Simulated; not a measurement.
# Zr3Sn, PBE: a self-consistent calculation at fixed positions

Program: an electronic-structure code (development build), plane waves with its own PAW datasets. The cell is a known structure type with other elements put in, then strained and with its atoms displaced. It was generated, and needn't be a real material.

## Input

Lengths are in Å, energies in eV and positions fractional. Keys for the starting density, mixing and convergence are left out.

```yaml
crystal:
  lattice:
    - [4.536266, -0.010043, -0.074405]
    - [-0.010043, 4.482931, -0.092853]
    - [-0.074405, -0.092853, 4.531954]
  atoms:
    - { symbol: Zr, position: [0.954623, 0.517425, 0.516899] }
    - { symbol: Zr, position: [0.529422, 0.028022, 0.52989] }
    - { symbol: Zr, position: [0.529697, 0.501714, 0.989767] }
    - { symbol: Sn, position: [0.982319, 0.029784, 0.976266] }
kpoints:
  mp_grid: { grid: [4, 4, 4], shift: [0.5, 0.5, 0.5] }
magnetization:
  spin_polarized: false
scf:
  occupations: { method: fermi_dirac }
  lower_state_search: "off"
hamiltonian:
  pseudopotentials: { kind: paw }
  xc: pbe
basis:
  ecutwfc: 420
```

## Result

- Free energy: -18576.4962 eV per cell, -4644.1240 eV per atom (its zero depends on the PAW datasets)
- Energy extrapolated to zero smearing: -18576.4226 eV per cell
- Valence electrons: 50
- k-points at the start of the run: 32
- Spin: not polarised

Electrons near each atom are the smooth valence density's integral over a sphere (radii in Å: Zr 1.40, Sn 1.40). The spheres may overlap, only waves up to 11 Å⁻¹ are summed, and the values aren't ionic charges.

| Atom | Electrons |
|---|---|
| Zr 1 | 10.12 |
| Zr 2 | 10.14 |
| Zr 3 | 10.12 |
| Sn 4 | 12.43 |

Long-wave Fourier components of the smooth valence density, as its integral over the cell times exp(-iG·r), in electrons:

| h k l | d, Å | Re | Im |
|---|---|---|---|
| 1 0 0 | 4.534 | 2.04 | 6.89 |
| 0 0 1 | 4.527 | 2.21 | 4.73 |
| 0 1 0 | 4.480 | 1.88 | -2.49 |
| 1 0 -1 | 3.258 | 3.05 | -1.19 |
| 0 1 -1 | 3.252 | 1.87 | -2.49 |
| 1 -1 0 | 3.196 | 2.35 | -1.01 |
| 1 1 0 | 3.178 | 2.71 | -0.79 |
| 1 0 1 | 3.152 | 1.77 | -0.50 |
| 0 1 1 | 3.121 | 2.60 | 0.21 |
| 1 1 -1 | 2.668 | 21.9 | -2.41 |
| 1 -1 1 | 2.619 | 21.0 | 2.96 |
| 1 -1 -1 | 2.603 | 20.9 | 3.10 |
| 1 1 1 | 2.539 | 20.3 | -2.27 |
| 2 0 0 | 2.267 | 16.7 | 0.48 |

This state isn't known to be the ground state.
